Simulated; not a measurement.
# Sc2Br6, a composed functional: a self-consistent calculation at fixed positions

Program: an electronic-structure code (development build), plane waves with its own PAW datasets. The cell is a known structure type with other elements put in, at an estimated volume. It was generated, and needn't be a real material.

## Input

Lengths are in Å, energies in eV and positions fractional. Keys for the starting density, mixing and convergence are left out.

```yaml
crystal:
  lattice:
    - [7.810413, 0.0, 0.0]
    - [-3.905207, 6.764018, 0.0]
    - [0.0, 0.0, 4.506941]
  atoms:
    - { symbol: Sc, position: [0.3333, 0.6667, 0.25] }
    - { symbol: Sc, position: [0.6666, 0.3333, 0.75] }
    - { symbol: Br, position: [0.375, 0.292, 0.25] }
    - { symbol: Br, position: [0.083, 0.375, 0.75] }
    - { symbol: Br, position: [0.708, 0.083, 0.25] }
    - { symbol: Br, position: [0.625, 0.708, 0.75] }
    - { symbol: Br, position: [0.917, 0.625, 0.25] }
    - { symbol: Br, position: [0.292, 0.917, 0.75] }
kpoints:
  mp_grid: { grid: [3, 3, 4], shift: [0.0, 0.0, 0.0] }
magnetization:
  spin_polarized: false
scf:
  occupations: { method: methfessel_paxton, width: 0.1587 }
  lower_state_search: "off"
hamiltonian:
  pseudopotentials: { kind: paw }
  xc:
    exchange: { pbe: { weight: 1.0, kappa: 0.969, mu: 0.2782 } }
    correlation: pbe
basis:
  ecutwfc: 420
```

## Result

- Free energy: -21219.7253 eV per cell, -2652.4657 eV per atom (its zero depends on the PAW datasets)
- Energy extrapolated to zero smearing: -21219.7253 eV per cell
- Valence electrons: 64
- k-points at the start of the run: 15
- Spin: not polarised

Electrons near each atom are the smooth valence density's integral over a sphere (radii in Å: Sc 1.40, Br 1.40). The spheres may overlap, only waves up to 11 Å⁻¹ are summed, and the values aren't ionic charges.

| Atom | Electrons |
|---|---|
| Sc 1 | 9.04 |
| Sc 2 | 9.04 |
| Br 3 | 6.02 |
| Br 4 | 6.02 |
| Br 5 | 6.02 |
| Br 6 | 6.02 |
| Br 7 | 6.02 |
| Br 8 | 6.02 |

Long-wave Fourier components of the smooth valence density, as the integral over the cell of the density times exp(-iG·r), in electrons:

| h k l | d, Å | Re | Im |
|---|---|---|---|
| 0 1 0 | 6.764 | -10.5 | 0.00 |
| 1 -1 0 | 6.764 | -10.5 | 0.00 |
| 1 0 0 | 6.764 | -10.5 | 0.00 |
| 1 -2 0 | 3.905 | 4.78 | 0.00 |
| 1 1 0 | 3.905 | 4.78 | 0.00 |
| 2 -1 0 | 3.905 | 4.78 | 0.01 |
| 0 1 1 | 3.751 | 6.39 | 0.00 |
| 0 1 -1 | 3.751 | -6.39 | 0.00 |
| 1 -1 1 | 3.751 | 6.39 | 0.00 |
| 1 -1 -1 | 3.751 | -6.39 | 0.00 |
| 1 0 1 | 3.751 | -6.39 | 0.00 |
| 1 0 -1 | 3.751 | 6.39 | 0.00 |
| 0 2 0 | 3.382 | -9.06 | 0.00 |
| 2 -2 0 | 3.382 | -9.05 | 0.00 |

This state isn't known to be the ground state.
